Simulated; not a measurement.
# O10Na2V4, r2SCAN +U: a self-consistent calculation at fixed positions

Program: an electronic-structure code (development build), plane waves with its own PAW datasets. The cell is strained, with displaced atoms. It was generated, and needn't be a real material.

## Input

Lengths are in Å, energies in eV and positions fractional. Keys for the starting density, mixing and convergence are left out.

```yaml
crystal:
  lattice:
    - [11.33748416, 0.03276607, 0.18393215]
    - [0.01044673, 3.50649305, 0.05139244]
    - [0.07778435, 0.06816754, 4.67485544]
  atoms:
    - { symbol: O, position: [0.17778304, 0.00336486, 0.47074457] }
    - { symbol: O, position: [0.67621824, 0.49922298, 0.53532575] }
    - { symbol: Na, position: [0.46534604, 0.99480577, 0.45512047] }
    - { symbol: Na, position: [0.96675732, 0.50371678, 0.55639559] }
    - { symbol: O, position: [0.83097824, 0.00797734, 0.39546467] }
    - { symbol: O, position: [0.33027321, 0.50524987, 0.59865508] }
    - { symbol: O, position: [0.99819259, 0.00220581, 0.99874857] }
    - { symbol: O, position: [0.4972871, 0.50154041, 0.99237944] }
    - { symbol: O, position: [0.31574453, 0.00091184, 0.02344857] }
    - { symbol: O, position: [0.81659764, 0.49684021, 0.97146276] }
    - { symbol: V, position: [0.16380834, 0.99854469, 0.11571872] }
    - { symbol: V, position: [0.66074716, 0.49606994, 0.88529187] }
    - { symbol: O, position: [0.67617792, 0.00438883, 0.05394113] }
    - { symbol: O, position: [0.17853004, 0.50124297, 0.94057423] }
    - { symbol: V, position: [0.85480855, 0.00487982, 0.10125134] }
    - { symbol: V, position: [0.34948194, 0.48828161, 0.92137638] }
kpoints:
  mp_grid: { grid: [2, 5, 4], shift: [0.0, 0.5, 0.5] }
magnetization:
  spin_polarized: false
scf:
  occupations: { method: fermi_dirac }
  lower_state_search: "off"
hamiltonian:
  pseudopotentials: { kind: paw }
  xc: r2scan
  hubbard:
    projectors: all-electron-ortho-atomic
    sites:
      - { species: V, l: d, u_eff: 2.45 }
      - { species: O, l: p, u_eff: 1.27 }
basis:
  ecutwfc: 500
```

## Result

- Free energy: -20323.6333 eV per cell, -1270.2271 eV per atom (its zero depends on the PAW datasets)
- Energy extrapolated to zero smearing: -20323.5237 eV per cell
- Valence electrons: 130
- k-points at the start of the run: 20
- Spin: not polarised

Electrons near each atom are the smooth valence density's integral over a sphere (radii in Å: O 0.95, Na 1.40, V 1.40). The spheres may overlap, only waves up to 11 Å⁻¹ are summed, and the values aren't ionic charges.

| Atom | Electrons |
|---|---|
| O 1 | 5.68 |
| O 2 | 5.73 |
| Na 3 | 8.23 |
| Na 4 | 8.21 |
| O 5 | 6.22 |
| O 6 | 5.89 |
| O 7 | 5.84 |
| O 8 | 5.83 |
| O 9 | 5.98 |
| O 10 | 5.91 |
| V 11 | 13.96 |
| V 12 | 14.03 |
| O 13 | 5.79 |
| O 14 | 5.81 |
| V 15 | 15.73 |
| V 16 | 15.14 |

Eigenvalues of the Hubbard occupation matrices (for one spin):

- O 1 2p: 0.77 0.81 0.81
- O 2 2p: 0.76 0.81 0.81
- O 5 2p: 0.73 0.77 0.78
- O 6 2p: 0.75 0.79 0.80
- O 7 2p: 0.81 0.81 0.88
- O 8 2p: 0.80 0.82 0.88
- O 9 2p: 0.80 0.82 0.88
- O 10 2p: 0.80 0.83 0.89
- V 11 3d: 0.25 0.27 0.28 0.34 0.48
- V 12 3d: 0.26 0.27 0.29 0.35 0.44
- O 13 2p: 0.80 0.83 0.87
- O 14 2p: 0.80 0.82 0.86
- V 15 3d: 0.28 0.30 0.32 0.33 0.43
- V 16 3d: 0.28 0.29 0.32 0.35 0.39

Long-wave Fourier components of the smooth valence density, as the integral over the cell of the density times exp(-iG·r), in electrons:

| h k l | d, Å | Re | Im |
|---|---|---|---|
| 1 0 0 | 11.333 | 0.05 | -0.59 |
| 2 0 0 | 5.666 | -17.7 | 8.14 |
| 0 0 1 | 4.671 | 30.7 | -0.02 |
| 1 0 1 | 4.370 | 1.45 | -11.1 |
| 1 0 -1 | 4.270 | -1.79 | 9.98 |
| 3 0 0 | 3.778 | 0.43 | 1.66 |
| 2 0 1 | 3.664 | -13.8 | -1.13 |
| 2 0 -1 | 3.548 | -16.0 | -2.50 |
| 0 1 0 | 3.505 | 0.02 | -1.15 |
| 1 1 0 | 3.354 | 16.9 | -4.10 |
| 1 -1 0 | 3.344 | 16.0 | -4.11 |
| 2 1 0 | 2.988 | 0.74 | 1.20 |
| 3 0 1 | 2.986 | 0.49 | 25.8 |
| 2 -1 0 | 2.974 | -0.30 | -0.55 |

This state isn't known to be the ground state.
